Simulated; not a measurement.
# Ba2Pt2Pr2H6, PBEsol: a self-consistent calculation at fixed positions

Program: an electronic-structure code (development build), plane waves with its own PAW datasets. The cell is a known structure type with other elements put in, at an estimated volume. It was generated, and needn't be a real material.

## Input

Lengths are in Å, energies in eV and positions fractional. Keys for the starting density, mixing and convergence are left out.

```yaml
crystal:
  lattice:
    - [3.104064, 5.376394, 0.0]
    - [-3.104064, 5.376394, 0.0]
    - [0.0, 0.0, 6.221471]
  atoms:
    - { symbol: Ba, position: [0.6667, 0.6666, 0.25] }
    - { symbol: Ba, position: [0.3334, 0.3333, 0.75] }
    - { symbol: Pt, position: [0.3333, 0.3334, 0.25] }
    - { symbol: Pt, position: [0.6666, 0.6667, 0.75] }
    - { symbol: Pr, position: [0.0, 0.0, 0.0] }
    - { symbol: Pr, position: [0.0, 0.0, 0.5] }
    - { symbol: H, position: [0.1563, 0.1562, 0.25] }
    - { symbol: H, position: [0.8438, 0.3125, 0.75] }
    - { symbol: H, position: [0.6875, 0.1563, 0.25] }
    - { symbol: H, position: [0.8437, 0.8438, 0.75] }
    - { symbol: H, position: [0.1562, 0.6875, 0.25] }
    - { symbol: H, position: [0.3125, 0.8437, 0.75] }
kpoints:
  mp_grid: { grid: [4, 4, 3], shift: [0.0, 0.0, 0.0] }
magnetization:
  spin_polarized: false
scf:
  occupations: { method: fermi_dirac }
  lower_state_search: "off"
hamiltonian:
  pseudopotentials: { kind: paw }
  xc: pbesol
basis:
  ecutwfc: 420
```

## Result

- Free energy: -50272.7994 eV per cell, -4189.4000 eV per atom (its zero depends on the PAW datasets)
- Energy extrapolated to zero smearing: -50272.3147 eV per cell
- Valence electrons: 88
- k-points at the start of the run: 20
- Spin: not polarised

Electrons near each atom are the smooth valence density's integral over a sphere (radii in Å: Ba 1.40, Pt 1.40, Pr 1.40, H 0.66). The spheres may overlap, only waves up to 11 Å⁻¹ are summed, and the values aren't ionic charges.

| Atom | Electrons |
|---|---|
| Ba 1 | 7.39 |
| Ba 2 | 7.39 |
| Pt 3 | 16.92 |
| Pt 4 | 16.92 |
| Pr 5 | 10.60 |
| Pr 6 | 10.60 |
| H 7 | 0.64 |
| H 8 | 0.64 |
| H 9 | 0.64 |
| H 10 | 0.64 |
| H 11 | 0.64 |
| H 12 | 0.64 |

Long-wave Fourier components of the smooth valence density, as its integral over the cell times exp(-iG·r), in electrons:

| h k l | d, Å | Re | Im |
|---|---|---|---|
| 0 1 0 | 5.376 | -1.46 | 0.00 |
| 1 0 0 | 5.376 | -1.46 | 0.00 |
| 1 1 0 | 5.376 | -1.44 | 0.00 |
| 0 1 1 | 4.068 | -15.6 | 0.01 |
| 0 1 -1 | 4.068 | 15.6 | -0.01 |
| 1 0 1 | 4.068 | -15.6 | -0.01 |
| 1 0 -1 | 4.068 | 15.6 | 0.01 |
| 1 1 1 | 4.068 | 15.6 | 0.00 |
| 1 1 -1 | 4.068 | -15.6 | 0.00 |
| 0 0 2 | 3.111 | -22.6 | 0.00 |
| 1 -1 0 | 3.104 | 40.3 | 0.01 |
| 1 2 0 | 3.104 | 40.3 | 0.00 |
| 2 1 0 | 3.104 | 40.3 | 0.00 |
| 0 1 2 | 2.692 | 20.7 | 0.00 |

This state isn't known to be the ground state.
